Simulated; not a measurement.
# Mo4Ta4N4, PBE: a self-consistent calculation at fixed positions

Program: an electronic-structure code (development build), plane waves with its own PAW datasets. The cell is disordered. It was generated, and needn't be a real material.

## Input

Lengths are in Å, energies in eV and positions fractional. Keys for the starting density, mixing and convergence are left out.

```yaml
crystal:
  lattice:
    - [5.626885, 0.726411, -0.055101]
    - [-0.314328, 5.368216, 1.633383]
    - [-0.35504, -0.697108, 4.747393]
  atoms:
    - { symbol: Mo, position: [0.745279, 0.232677, 0.978252] }
    - { symbol: Mo, position: [0.136092, 0.419099, 0.018947] }
    - { symbol: Mo, position: [0.362151, 0.748808, 0.793393] }
    - { symbol: Mo, position: [0.34122, 0.199843, 0.680526] }
    - { symbol: Ta, position: [0.800215, 0.766317, 0.996883] }
    - { symbol: Ta, position: [0.026688, 0.557138, 0.487487] }
    - { symbol: Ta, position: [0.816079, 0.045147, 0.507689] }
    - { symbol: Ta, position: [0.531179, 0.484981, 0.308641] }
    - { symbol: "N", position: [0.453134, 0.005626, 0.378821] }
    - { symbol: "N", position: [0.106424, 0.02037, 0.065385] }
    - { symbol: "N", position: [0.459745, 0.991493, 0.056232] }
    - { symbol: "N", position: [0.127499, 0.146056, 0.336189] }
kpoints:
  mp_grid: { grid: [3, 3, 4], shift: [0.0, 0.0, 0.0] }
magnetization:
  spin_polarized: false
scf:
  occupations: { method: fermi_dirac }
  lower_state_search: "off"
hamiltonian:
  pseudopotentials: { kind: paw }
  xc: pbe
basis:
  ecutwfc: 420
```

## Result

- Free energy: -61075.5451 eV per cell, -5089.6288 eV per atom (its zero depends on the PAW datasets)
- Energy extrapolated to zero smearing: -61075.3989 eV per cell
- Valence electrons: 128
- k-points at the start of the run: 19
- Spin: not polarised

Electrons near each atom are the smooth valence density's integral over a sphere (radii in Å: Mo 1.40, Ta 1.40, N 1.02). The spheres may overlap, only waves up to 11 Å⁻¹ are summed, and the values aren't ionic charges.

| Atom | Electrons |
|---|---|
| Mo 1 | 13.27 |
| Mo 2 | 13.69 |
| Mo 3 | 13.17 |
| Mo 4 | 13.63 |
| Ta 5 | 11.78 |
| Ta 6 | 11.65 |
| Ta 7 | 11.70 |
| Ta 8 | 11.56 |
| N 9 | 4.99 |
| N 10 | 4.87 |
| N 11 | 5.11 |
| N 12 | 5.18 |

Long-wave Fourier components of the smooth valence density, as its integral over the cell times exp(-iG·r), in electrons:

| h k l | d, Å | Re | Im |
|---|---|---|---|
| 1 0 0 | 5.626 | -0.95 | -4.15 |
| 0 1 0 | 5.536 | 1.21 | -10.3 |
| 0 0 1 | 4.725 | 9.37 | 1.77 |
| 1 1 0 | 4.116 | -8.17 | 6.01 |
| 0 1 1 | 3.917 | -5.50 | 7.12 |
| 1 0 -1 | 3.837 | -7.66 | 7.98 |
| 1 -1 0 | 3.796 | -4.01 | 7.95 |
| 1 0 1 | 3.433 | 8.85 | -0.07 |
| 0 1 -1 | 3.340 | 1.60 | -2.59 |
| 1 -1 -1 | 3.271 | -0.86 | 13.6 |
| 1 1 1 | 3.161 | -2.34 | -7.24 |
| 1 1 -1 | 3.049 | 2.11 | -2.75 |
| 2 0 0 | 2.813 | -4.32 | 6.97 |
| 0 2 0 | 2.768 | 1.94 | -8.16 |

This state isn't known to be the ground state.
